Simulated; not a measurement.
# Hf8O16, PBE +U: a self-consistent calculation at fixed positions

Program: an electronic-structure code (development build), plane waves with its own PAW datasets. The cell is a crystal's, with a point defect. It was generated, and needn't be a real material.

## Input

Lengths are in Å, energies in eV and positions fractional. Keys for the starting density, mixing and convergence are left out.

```yaml
crystal:
  lattice:
    - [0.0, 5.1183661, 5.1183661]
    - [5.1183661, 0.0, 5.1183661]
    - [5.1183661, 5.1183661, 0.0]
  atoms:
    - { symbol: Hf, position: [0.00533127, 0.00533127, 0.00533127] }
    - { symbol: Hf, position: [0.00533127, 0.00533127, 0.484006191] }
    - { symbol: Hf, position: [0.00533127, 0.484006191, 0.00533127] }
    - { symbol: Hf, position: [0.0, 0.5, 0.5] }
    - { symbol: Hf, position: [0.484006191, 0.00533127, 0.00533127] }
    - { symbol: Hf, position: [0.5, 0.0, 0.5] }
    - { symbol: Hf, position: [0.5, 0.5, 0.0] }
    - { symbol: Hf, position: [0.5, 0.5, 0.5] }
    - { symbol: O, position: [0.125, 0.125, 0.125] }
    - { symbol: O, position: [0.125, 0.125, 0.625] }
    - { symbol: O, position: [0.125, 0.625, 0.125] }
    - { symbol: O, position: [0.125, 0.625, 0.625] }
    - { symbol: O, position: [0.625, 0.125, 0.125] }
    - { symbol: O, position: [0.625, 0.125, 0.625] }
    - { symbol: O, position: [0.625, 0.625, 0.125] }
    - { symbol: O, position: [0.625, 0.625, 0.625] }
    - { symbol: O, position: [0.375, 0.375, 0.375] }
    - { symbol: O, position: [0.375, 0.375, 0.875] }
    - { symbol: O, position: [0.375, 0.875, 0.375] }
    - { symbol: O, position: [0.375, 0.875, 0.875] }
    - { symbol: O, position: [0.875, 0.375, 0.375] }
    - { symbol: O, position: [0.875, 0.375, 0.875] }
    - { symbol: O, position: [0.875, 0.875, 0.375] }
    - { symbol: O, position: [0.875, 0.875, 0.875], spin: 1.0 }
kpoints:
  mp_grid: { grid: [3, 3, 3], shift: [0.0, 0.0, 0.0] }
magnetization:
  spin_polarized: true
scf:
  occupations: { method: fermi_dirac }
hamiltonian:
  pseudopotentials: { kind: paw }
  xc: pbe
  hubbard:
    projectors: all-electron-ortho-atomic
    sites: [{ species: O, l: p, u_eff: 7.71 }]
basis:
  ecutwfc: 420
total_charge: 1
```

## Result

- Free energy: -134856.8575 eV per cell, -5619.0357 eV per atom (its zero depends on the PAW datasets)
- Energy extrapolated to zero smearing: -134856.8575 eV per cell
- Valence electrons: 303
- k-points at the start of the run: 14 (the crystal's symmetry wasn't imposed)
- Spin: collinear

Electrons near each atom are the smooth valence density's integral over a sphere (radii in Å: Hf 1.40, O 0.95). The spheres may overlap, only waves up to 11 Å⁻¹ are summed, and the values aren't ionic charges. The spin moments are the program's own, from other spheres that don't overlap.

| Atom | Electrons | Spin moment, μB |
|---|---|---|
| Hf 1 | 23.86 | 0.00 |
| Hf 2 | 23.86 | 0.00 |
| Hf 3 | 23.86 | 0.00 |
| Hf 4 | 23.82 | 0.00 |
| Hf 5 | 23.86 | 0.00 |
| Hf 6 | 23.82 | 0.00 |
| Hf 7 | 23.82 | 0.00 |
| Hf 8 | 23.82 | 0.00 |
| O 9 | 5.98 | 0.01 |
| O 10 | 5.88 | 0.00 |
| O 11 | 5.88 | 0.00 |
| O 12 | 5.87 | 0.07 |
| O 13 | 5.87 | 0.07 |
| O 14 | 5.88 | 0.00 |
| O 15 | 5.88 | 0.00 |
| O 16 | 5.89 | 0.00 |
| O 17 | 5.89 | 0.01 |
| O 18 | 5.91 | 0.00 |
| O 19 | 5.91 | 0.00 |
| O 20 | 5.90 | 0.00 |
| O 21 | 5.90 | 0.00 |
| O 22 | 5.91 | 0.00 |
| O 23 | 5.91 | 0.00 |
| O 24 | 5.59 | 0.79 |

Long-wave Fourier components of the smooth valence density, as its integral over the cell times exp(-iG·r), in electrons:

| h k l | d, Å | Re | Im |
|---|---|---|---|
| 0 0 1 | 5.910 | -0.13 | -4.64 |
| 0 1 0 | 5.910 | -0.13 | -4.64 |
| 1 0 0 | 5.910 | -0.13 | -4.64 |
| 1 1 1 | 5.910 | 0.13 | -4.64 |
| 0 1 1 | 5.118 | 0.00 | -5.90 |
| 1 0 1 | 5.118 | 0.00 | -6.04 |
| 1 1 0 | 5.118 | 0.00 | -6.04 |
| 0 1 -1 | 3.619 | -0.06 | 0.00 |
| 1 0 -1 | 3.619 | 0.10 | 0.00 |
| 1 1 2 | 3.619 | -0.10 | 0.00 |
| 1 2 1 | 3.619 | -0.10 | 0.00 |
| 1 -1 0 | 3.619 | 0.10 | 0.00 |
| 2 1 1 | 3.619 | 0.06 | 0.00 |
| 0 1 2 | 3.087 | -0.27 | -1.29 |

This state isn't known to be the ground state.
